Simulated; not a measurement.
# Cl6Ho2, PBE +U: a self-consistent calculation at fixed positions

Program: an electronic-structure code (development build), plane waves with its own PAW datasets. The cell is a known structure type with other elements put in, at an estimated volume. It was generated, and needn't be a real material.

## Input

Lengths are in Å, energies in eV and positions fractional. Keys for the starting density, mixing and convergence are left out.

```yaml
crystal:
  lattice:
    - [6.4792143, 0.0, 0.0]
    - [-3.23960766, 5.61117222, 0.0]
    - [-3.23960766, 1.87039074, 6.21183425]
  atoms:
    - { symbol: Cl, position: [0.7321, 0.9209, 0.2391], spin: 0.0 }
    - { symbol: Cl, position: [0.0791, 0.5721, 0.2391], spin: 0.0 }
    - { symbol: Cl, position: [0.4279, 0.2679, 0.2391], spin: 0.0 }
    - { symbol: Cl, position: [0.2679, 0.0791, 0.7609], spin: 0.0 }
    - { symbol: Cl, position: [0.9209, 0.4279, 0.7609], spin: 0.0 }
    - { symbol: Cl, position: [0.5721, 0.7321, 0.7609], spin: 0.0 }
    - { symbol: Ho, position: [0.3336, 0.6664, 0.0008], spin: 4.0 }
    - { symbol: Ho, position: [0.6664, 0.3336, 0.9992], spin: 4.0 }
kpoints:
  mp_grid: { grid: [4, 4, 3], shift: [0.0, 0.0, 0.0] }
magnetization:
  spin_polarized: true
scf:
  occupations: { method: gaussian, width: 0.0899 }
  lower_state_search: full
hamiltonian:
  pseudopotentials: { kind: paw }
  xc: pbe
  hubbard:
    projectors: all-electron-ortho-atomic
    sites:
      - { species: Ho, l: f, u_eff: 4.39 }
      - { species: Cl, l: p, u_eff: 0.0 }
    v: [{ species: [Ho, Cl], l: [f, p], v: 1.22, r_cut: 3.1 }]
basis:
  ecutwfc: 420
```

## Result

- Free energy: -29132.3163 eV per cell, -3641.5395 eV per atom (its zero depends on the PAW datasets)
- Energy extrapolated to zero smearing: -29132.3163 eV per cell
- Valence electrons: 84
- k-points at the start of the run: 26 (the crystal's symmetry wasn't imposed)
- Spin: collinear
- Total spin moment of the cell: about 0.0 μB

Electrons near each atom are the smooth valence density's integral over a sphere (radii in Å: Cl 1.28, Ho 1.40). The spheres may overlap, only waves up to 11 Å⁻¹ are summed, and the values aren't ionic charges. The spin moments are the program's own, from other spheres that don't overlap.

| Atom | Electrons | Spin moment, μB |
|---|---|---|
| Cl 1 | 6.27 | 0.00 |
| Cl 2 | 6.27 | 0.00 |
| Cl 3 | 6.27 | 0.00 |
| Cl 4 | 6.27 | 0.00 |
| Cl 5 | 6.27 | 0.00 |
| Cl 6 | 6.27 | 0.00 |
| Ho 7 | 18.87 | 3.91 |
| Ho 8 | 18.87 | -3.91 |

Long-wave Fourier components of the smooth valence density, as the integral over the cell of the density times exp(-iG·r), in electrons:

| h k l | d, Å | Re | Im |
|---|---|---|---|
| 0 0 1 | 6.212 | 39.0 | 0.00 |
| 0 1 0 | 5.373 | -19.1 | 0.00 |
| 1 -1 -1 | 5.373 | -19.1 | 0.00 |
| 1 0 0 | 5.373 | -19.1 | 0.00 |
| 0 1 1 | 4.807 | -17.8 | 0.00 |
| 1 -1 0 | 4.807 | -17.8 | 0.00 |
| 1 0 -1 | 4.807 | -17.8 | 0.00 |
| 0 1 -1 | 3.584 | -14.5 | 0.00 |
| 1 -1 -2 | 3.584 | -14.5 | 0.00 |
| 1 0 1 | 3.584 | -14.5 | 0.00 |
| 1 -2 -1 | 3.240 | 16.6 | 0.00 |
| 1 1 0 | 3.240 | 16.6 | 0.00 |
| 2 -1 -1 | 3.240 | 16.6 | 0.00 |
| 0 0 2 | 3.106 | 5.65 | 0.00 |

This state isn't known to be the ground state. An open f shell has many self-consistent states, and a run often ends in a higher one.
